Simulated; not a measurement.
# SnGd2N2H4, r2SCAN: a self-consistent calculation at fixed positions

Program: an electronic-structure code (development build), plane waves with its own PAW datasets. The cell is a known structure type with other elements put in, at an estimated volume. It was generated, and needn't be a real material.

## Input

Lengths are in Å, energies in eV and positions fractional. Keys for the starting density, mixing and convergence are left out.

```yaml
crystal:
  lattice:
    - [0.0, 3.66454151, 0.0]
    - [6.0308615, -1.83227126, 0.0]
    - [1.53989038, 0.0, -5.47358599]
  atoms:
    - { symbol: Sn, position: [0.0, 0.0, 0.0] }
    - { symbol: Gd, position: [0.8812, 0.7624, 0.7537], spin: 7.0 }
    - { symbol: Gd, position: [0.1188, 0.2376, 0.2463], spin: -7.0 }
    - { symbol: "N", position: [0.6067, 0.2134, 0.7706] }
    - { symbol: "N", position: [0.3933, 0.7866, 0.2294] }
    - { symbol: H, position: [0.61, 0.22, 0.566] }
    - { symbol: H, position: [0.39, 0.78, 0.434] }
    - { symbol: H, position: [0.701, 0.402, 0.7762] }
    - { symbol: H, position: [0.299, 0.598, 0.2238] }
kpoints:
  mp_grid: { grid: [5, 3, 4], shift: [0.0, 0.0, 0.0] }
magnetization:
  spin_polarized: true
scf:
  occupations: { method: fermi_dirac }
hamiltonian:
  pseudopotentials: { kind: paw }
  xc: r2scan
basis:
  ecutwfc: 500
```

## Result

- Free energy: -25553.2139 eV per cell, -2839.2460 eV per atom (its zero depends on the PAW datasets)
- Energy extrapolated to zero smearing: -25553.1483 eV per cell
- Valence electrons: 64
- k-points at the start of the run: 31
- Spin: collinear
- Total spin moment of the cell: about -17.3 μB

Electrons near each atom are the smooth valence density's integral over a sphere (radii in Å: Sn 1.40, Gd 1.40, N 1.02, H 0.66). The spheres may overlap, only waves up to 11 Å⁻¹ are summed, and the values aren't ionic charges. The spin moments are the program's own, from other spheres that don't overlap.

| Atom | Electrons | Spin moment, μB |
|---|---|---|
| Sn 1 | 13.16 | -0.08 |
| Gd 2 | 16.19 | -7.04 |
| Gd 3 | 16.19 | -7.04 |
| N 4 | 4.96 | -0.05 |
| N 5 | 4.96 | -0.05 |
| H 6 | 0.78 | -0.01 |
| H 7 | 0.78 | -0.01 |
| H 8 | 0.81 | -0.01 |
| H 9 | 0.81 | -0.01 |

Long-wave Fourier components of the smooth valence density, as its integral over the cell times exp(-iG·r), in electrons:

| h k l | d, Å | Re | Im |
|---|---|---|---|
| 0 1 0 | 5.806 | 15.2 | 0.00 |
| 0 0 1 | 5.474 | 12.2 | 0.00 |
| 0 1 1 | 4.662 | -7.11 | 0.00 |
| 0 1 -1 | 3.534 | 24.2 | 0.00 |
| 1 -1 0 | 3.495 | 19.2 | 0.00 |
| 1 0 0 | 3.495 | 19.2 | 0.00 |
| 1 0 1 | 3.061 | -11.2 | 0.00 |
| 1 -1 -1 | 3.061 | -11.2 | 0.00 |
| 0 2 1 | 2.912 | 6.58 | 0.00 |
| 0 2 0 | 2.903 | -18.6 | 0.00 |
| 1 0 -1 | 2.842 | 27.2 | 0.00 |
| 1 -1 1 | 2.842 | 27.2 | 0.00 |
| 0 1 2 | 2.783 | 5.80 | 0.00 |
| 0 0 2 | 2.737 | -18.1 | 0.00 |

This state isn't known to be the ground state.
